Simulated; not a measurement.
# CsHgCl3, B3LYP: a self-consistent calculation at fixed positions

Program: an electronic-structure code (development build), plane waves with its own PAW datasets. The cell is a known structure type with other elements put in, then strained and with its atoms displaced. It was generated, and needn't be a real material.

## Input

Lengths are in Å, energies in eV and positions fractional. Keys for the starting density, mixing and convergence are left out.

```yaml
crystal:
  lattice:
    - [5.459779, -0.021608, -0.001543]
    - [-0.021608, 5.732486, -0.089646]
    - [-0.001543, -0.089646, 5.59168]
  atoms:
    - { symbol: Cs, position: [0.951022, 0.007576, 0.032045] }
    - { symbol: Hg, position: [0.497145, 0.535921, 0.508415] }
    - { symbol: Cl, position: [0.981609, 0.525453, 0.507347] }
    - { symbol: Cl, position: [0.478824, 0.954873, 0.506193] }
    - { symbol: Cl, position: [0.551706, 0.482823, 0.998429] }
kpoints:
  mp_grid: { grid: [3, 2, 2], shift: [0, 0, 0] }
magnetization:
  spin_polarized: false
scf:
  occupations: { method: fermi_dirac }
hamiltonian:
  pseudopotentials: { kind: paw }
  xc: b3lyp
basis:
  ecutwfc: 420
```

## Result

The hybrid ran on the mesh above. Its free energy and density were then corrected to a 4×3×3 mesh, by adding the change that a BLYP run showed between the two meshes.

- Free energy: -22775.8095 eV per cell, -4555.1619 eV per atom (its zero depends on the PAW datasets)
- Valence electrons: 50
- k-points at the start of the run: 8
- Spin: not polarised

Electrons near each atom are the smooth valence density's integral over a sphere (radii in Å: Cs 1.40, Hg 1.40, Cl 1.28). The spheres may overlap, only waves up to 11 Å⁻¹ are summed, and the values aren't ionic charges.

| Atom | Electrons |
|---|---|
| Cs 1 | 6.67 |
| Hg 2 | 18.36 |
| Cl 3 | 6.18 |
| Cl 4 | 6.23 |
| Cl 5 | 6.18 |

Long-wave Fourier components of the smooth valence density, as its integral over the cell times exp(-iG·r), in electrons:

| h k l | d, Å | Re | Im |
|---|---|---|---|
| 0 1 0 | 5.730 | -16.4 | 5.52 |
| 0 0 1 | 5.590 | -16.6 | 0.21 |
| 1 0 0 | 5.460 | -16.5 | 3.32 |
| 0 1 -1 | 4.066 | 14.8 | -4.49 |
| 1 -1 0 | 3.968 | 13.7 | 2.62 |
| 0 1 1 | 3.939 | 13.9 | -7.95 |
| 1 1 0 | 3.938 | 14.4 | -4.66 |
| 1 0 -1 | 3.907 | 14.1 | 4.87 |
| 1 0 1 | 3.904 | 14.7 | 1.55 |
| 1 -1 1 | 3.269 | 1.79 | -3.48 |
| 1 1 -1 | 3.253 | 1.34 | 4.48 |
| 1 -1 -1 | 3.204 | 1.33 | -2.93 |
| 1 1 1 | 3.186 | 1.86 | 3.88 |
| 0 2 0 | 2.865 | 22.6 | -4.02 |

This state isn't known to be the ground state.
